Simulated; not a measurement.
# Pr3, r2SCAN: a self-consistent calculation at fixed positions

Program: an electronic-structure code (development build), plane waves with its own PAW datasets. The cell is a crystal's, with a point defect. It was generated, and needn't be a real material.

## Input

Lengths are in Å, energies in eV and positions fractional. Keys for the starting density, mixing and convergence are left out.

```yaml
crystal:
  lattice:
    - [3.784239, -0.000893, 0.027574]
    - [-1.892893, 3.282339, -0.014639]
    - [0.088863, -0.003172, 12.154244]
  atoms:
    - { symbol: Pr, position: [0.996587, 0.017335, 0.998617] }
    - { symbol: Pr, position: [0.32935, 0.685748, 0.754431] }
    - { symbol: Pr, position: [0.665829, 0.354577, 0.249606] }
kpoints:
  mp_grid: { grid: [6, 6, 2], shift: [0.0, 0.0, 0.5] }
magnetization:
  spin_polarized: false
scf:
  occupations: { method: fermi_dirac }
  lower_state_search: standard
hamiltonian:
  pseudopotentials: { kind: paw }
  xc: r2scan
basis:
  ecutwfc: 500
```

## Result

- Free energy: -20840.3318 eV per cell, -6946.7773 eV per atom (its zero depends on the PAW datasets)
- Energy extrapolated to zero smearing: -20839.8679 eV per cell
- Valence electrons: 39
- k-points at the start of the run: 36
- Spin: not polarised

Electrons near each atom are the smooth valence density's integral over a sphere (radii in Å: Pr 1.40). The spheres may overlap, only waves up to 11 Å⁻¹ are summed, and the values aren't ionic charges.

| Atom | Electrons |
|---|---|
| Pr 1 | 10.38 |
| Pr 2 | 10.38 |
| Pr 3 | 10.37 |

Long-wave Fourier components of the smooth valence density, as its integral over the cell times exp(-iG·r), in electrons:

| h k l | d, Å | Re | Im |
|---|---|---|---|
| 0 0 1 | 12.153 | 12.7 | 0.10 |
| 0 0 2 | 6.077 | -10.2 | 0.70 |
| 0 0 3 | 4.051 | 6.76 | 0.25 |
| 0 1 0 | 3.282 | 0.00 | 0.12 |
| 1 -1 0 | 3.279 | 0.02 | -0.06 |
| 1 0 0 | 3.277 | 0.17 | 0.03 |
| 1 -1 1 | 3.176 | -4.37 | -0.51 |
| 1 0 1 | 3.174 | 16.1 | 0.20 |
| 0 1 -1 | 3.169 | 15.9 | -1.84 |
| 0 1 1 | 3.168 | -4.30 | 0.84 |
| 1 -1 -1 | 3.155 | 15.8 | 2.26 |
| 1 0 -1 | 3.155 | -4.44 | -0.21 |
| 0 0 4 | 3.038 | 17.2 | -0.40 |
| 1 -1 2 | 2.901 | 10.2 | 1.36 |

This state isn't known to be the ground state.
